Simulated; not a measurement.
# SrFe2P2, a composed functional: a self-consistent calculation at fixed positions

Program: an electronic-structure code (development build), plane waves with its own PAW datasets. The cell is a known structure type with other elements put in, at an estimated volume. It was generated, and needn't be a real material.

## Input

Lengths are in Å, energies in eV and positions fractional. Keys for the starting density, mixing and convergence are left out.

```yaml
crystal:
  lattice:
    - [0.0, 3.851933, 0.0]
    - [3.851933, 0.0, 0.0]
    - [1.925966, 1.925966, -6.068195]
  atoms:
    - { symbol: Sr, position: [0.0, 0.0, 0.0], spin: 0.0 }
    - { symbol: Fe, position: [0.25, 0.75, 0.5], spin: 4.0 }
    - { symbol: Fe, position: [0.75, 0.25, 0.5], spin: -4.0 }
    - { symbol: P, position: [0.36, 0.36, 0.28], spin: 0.0 }
    - { symbol: P, position: [0.64, 0.64, 0.72], spin: 0.0 }
kpoints:
  mp_grid: { grid: [5, 5, 3], shift: [0, 0, 0] }
magnetization:
  spin_polarized: true
scf:
  occupations: { method: fermi_dirac, width: 0.0597 }
hamiltonian:
  pseudopotentials: { kind: paw }
  xc: { exchange: pbesol, correlation: pbesol, exx: { coeff: 0.316 } }
basis:
  ecutwfc: 420
```

## Result

- Free energy: -13928.0841 eV per cell, -2785.6168 eV per atom (its zero depends on the PAW datasets)
- Energy extrapolated to zero smearing: -13928.0841 eV per cell
- Valence electrons: 52
- k-points at the start of the run: 24
- Spin: collinear
- Total spin moment of the cell: about 0.0 μB

Electrons near each atom are the smooth valence density's integral over a sphere (radii in Å: Sr 1.40, Fe 1.40, P 1.39). The spheres may overlap, only waves up to 11 Å⁻¹ are summed, and the values aren't ionic charges. The spin moments are the program's own, from other spheres that don't overlap.

| Atom | Electrons | Spin moment, μB |
|---|---|---|
| Sr 1 | 8.01 | 0.00 |
| Fe 2 | 15.81 | 3.07 |
| Fe 3 | 15.81 | -3.07 |
| P 4 | 4.89 | 0.00 |
| P 5 | 4.89 | 0.00 |

Long-wave Fourier components of the smooth valence density, as its integral over the cell times exp(-iG·r), in electrons:

| h k l | d, Å | Re | Im |
|---|---|---|---|
| 0 0 1 | 6.068 | -22.7 | 0.00 |
| 0 1 0 | 3.671 | 2.28 | 0.01 |
| 0 1 1 | 3.671 | 2.28 | 0.01 |
| 1 0 0 | 3.671 | 2.28 | 0.01 |
| 1 0 1 | 3.671 | 2.28 | 0.01 |
| 0 0 2 | 3.034 | 23.9 | 0.00 |
| 0 1 2 | 2.790 | 6.90 | 0.00 |
| 0 1 -1 | 2.790 | 6.90 | 0.00 |
| 1 0 2 | 2.790 | 6.90 | 0.00 |
| 1 0 -1 | 2.790 | 6.90 | 0.00 |
| 1 1 1 | 2.724 | -14.6 | -0.01 |
| 1 -1 0 | 2.724 | -14.5 | 0.00 |
| 1 1 0 | 2.485 | 23.4 | -0.02 |
| 1 1 2 | 2.485 | 23.4 | -0.02 |

This state isn't known to be the ground state.
